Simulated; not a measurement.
# MgSiCu2S4, PBEsol with spin-orbit coupling: a self-consistent calculation at fixed positions

Program: an electronic-structure code (development build), plane waves with its own PAW datasets. The cell is a known structure type with other elements put in, then strained and with its atoms displaced. It was generated, and needn't be a real material.

## Input

Lengths are in Å, energies in eV and positions fractional. Keys for the starting density, mixing and convergence are left out.

```yaml
crystal:
  lattice:
    - [0.012164, 5.288237, 0.05103]
    - [5.369999, 0.012164, 0.085028]
    - [2.607772, 2.600202, -5.078841]
  atoms:
    - { symbol: Mg, position: [0.995717, 0.000516, 0.99562] }
    - { symbol: Si, position: [0.463502, 0.47708, 0.999501] }
    - { symbol: Cu, position: [0.75268, 0.242778, 0.523779], spin: 1, spin_axis: [0.41568, 0.41448, -0.80958] }
    - { symbol: Cu, position: [0.239004, 0.755965, 0.510915], spin: 1, spin_axis: [0.41568, 0.41448, -0.80958] }
    - { symbol: S, position: [0.421382, 0.401439, 0.74236] }
    - { symbol: S, position: [0.5841, 0.141081, 0.238417] }
    - { symbol: S, position: [0.869496, 0.874906, 0.716685] }
    - { symbol: S, position: [0.122905, 0.581211, 0.261829] }
kpoints:
  mp_grid: { grid: [4, 4, 4], shift: [0.0, 0.0, 0.5] }
magnetization:
  noncollinear: true
  spin_orbit: true
scf:
  occupations: { method: fermi_dirac }
hamiltonian:
  pseudopotentials: { kind: paw_fr }
  xc: pbesol
basis:
  ecutwfc: 420
```

## Result

- Free energy: -19256.1484 eV per cell, -2407.0185 eV per atom (its zero depends on the PAW datasets)
- Energy extrapolated to zero smearing: -19256.1483 eV per cell
- Valence electrons: 76
- k-points at the start of the run: 64
- Spin: spinor wavefunctions, with every site's spin moment under 0.01 μB

Electrons near each atom are the smooth valence density's integral over a sphere (radii in Å: Mg 1.40, Si 1.40, Cu 1.40, S 1.32). The spheres may overlap, only waves up to 11 Å⁻¹ are summed, and the values aren't ionic charges.

| Atom | Electrons |
|---|---|
| Mg 1 | 9.08 |
| Si 2 | 4.18 |
| Cu 3 | 19.10 |
| Cu 4 | 18.90 |
| S 5 | 5.79 |
| S 6 | 5.54 |
| S 7 | 5.62 |
| S 8 | 5.57 |

Long-wave Fourier components of the smooth valence density, as its integral over the cell times exp(-iG·r), in electrons:

| h k l | d, Å | Re | Im |
|---|---|---|---|
| 0 0 1 | 5.144 | -24.2 | 3.91 |
| 0 1 0 | 4.823 | 5.97 | -1.03 |
| 1 0 0 | 4.740 | 6.07 | 0.06 |
| 0 1 1 | 4.698 | 4.27 | -0.51 |
| 1 0 1 | 4.666 | 0.46 | -0.21 |
| 1 1 1 | 3.775 | -22.3 | 5.72 |
| 1 -1 0 | 3.759 | -22.0 | -0.99 |
| 1 1 0 | 3.097 | 37.6 | 12.2 |
| 1 -1 1 | 3.048 | 36.4 | 8.34 |
| 1 -1 -1 | 3.023 | 36.3 | -6.57 |
| 1 1 2 | 2.992 | 37.7 | -14.4 |
| 0 1 -1 | 2.933 | 4.77 | -1.47 |
| 1 0 -1 | 2.903 | 6.60 | -0.14 |
| 1 0 2 | 2.852 | 11.6 | -0.24 |

This state isn't known to be the ground state.
